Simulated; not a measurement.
# Pb2Sb2O4V2, r2SCAN: a self-consistent calculation at fixed positions

Program: an electronic-structure code (development build), plane waves with its own PAW datasets. The cell is a known structure type with other elements put in, then strained and with its atoms displaced. It was generated, and needn't be a real material.

## Input

Lengths are in Å, energies in eV and positions fractional. Keys for the starting density, mixing and convergence are left out.

```yaml
crystal:
  lattice:
    - [5.394769, 0.068411, -0.043926]
    - [2.622631, -5.684472, -0.086347]
    - [0.042711, -0.057291, -5.211413]
  atoms:
    - { symbol: Pb, position: [0.397066, 0.229741, 0.740549] }
    - { symbol: Pb, position: [0.603595, 0.739637, 0.283832] }
    - { symbol: Sb, position: [0.126441, 0.813133, 0.723159] }
    - { symbol: Sb, position: [0.909259, 0.175564, 0.209766] }
    - { symbol: O, position: [0.226025, 0.985647, 0.015868] }
    - { symbol: O, position: [0.773424, 0.982365, 0.476106] }
    - { symbol: O, position: [0.788058, 0.994872, 0.01941] }
    - { symbol: O, position: [0.2033, 0.011889, 0.519131] }
    - { symbol: V, position: [0.752304, 0.522927, 0.749812] }
    - { symbol: V, position: [0.235314, 0.494224, 0.252597] }
kpoints:
  mp_grid: { grid: [4, 3, 4], shift: [0.5, 0.5, 0.0] }
magnetization:
  spin_polarized: false
scf:
  occupations: { method: gaussian, width: 0.1585 }
  lower_state_search: "off"
hamiltonian:
  pseudopotentials: { kind: paw }
  xc: r2scan
basis:
  ecutwfc: 500
```

## Result

- Free energy: -44936.2537 eV per cell, -4493.6254 eV per atom (its zero depends on the PAW datasets)
- Energy extrapolated to zero smearing: -44936.1911 eV per cell
- Valence electrons: 108
- k-points at the start of the run: 24
- Spin: not polarised

Electrons near each atom are the smooth valence density's integral over a sphere (radii in Å: Pb 1.40, Sb 1.40, O 0.95, V 1.40). The spheres may overlap, only waves up to 11 Å⁻¹ are summed, and the values aren't ionic charges.

| Atom | Electrons |
|---|---|
| Pb 1 | 12.00 |
| Pb 2 | 12.08 |
| Sb 3 | 13.65 |
| Sb 4 | 13.75 |
| O 5 | 5.84 |
| O 6 | 5.73 |
| O 7 | 5.83 |
| O 8 | 5.92 |
| V 9 | 11.78 |
| V 10 | 11.74 |

Long-wave Fourier components of the smooth valence density, as its integral over the cell times exp(-iG·r), in electrons:

| h k l | d, Å | Re | Im |
|---|---|---|---|
| 0 1 0 | 5.716 | 10.7 | 2.56 |
| 0 0 1 | 5.210 | -2.12 | -0.93 |
| 1 0 0 | 4.927 | 6.73 | -1.86 |
| 1 1 0 | 4.829 | 8.40 | -2.64 |
| 0 1 1 | 3.894 | -1.09 | -5.02 |
| 0 1 -1 | 3.808 | 2.79 | -4.93 |
| 1 0 1 | 3.590 | 8.44 | -0.62 |
| 1 1 1 | 3.586 | 0.49 | -1.89 |
| 1 0 -1 | 3.570 | -3.23 | 3.99 |
| 1 1 -1 | 3.499 | 5.21 | 0.00 |
| 1 -1 0 | 3.151 | 9.54 | -0.08 |
| 1 2 0 | 3.075 | 17.4 | 2.32 |
| 0 2 0 | 2.858 | 8.12 | -3.91 |
| 1 -1 -1 | 2.707 | -44.3 | 4.02 |

This state isn't known to be the ground state.
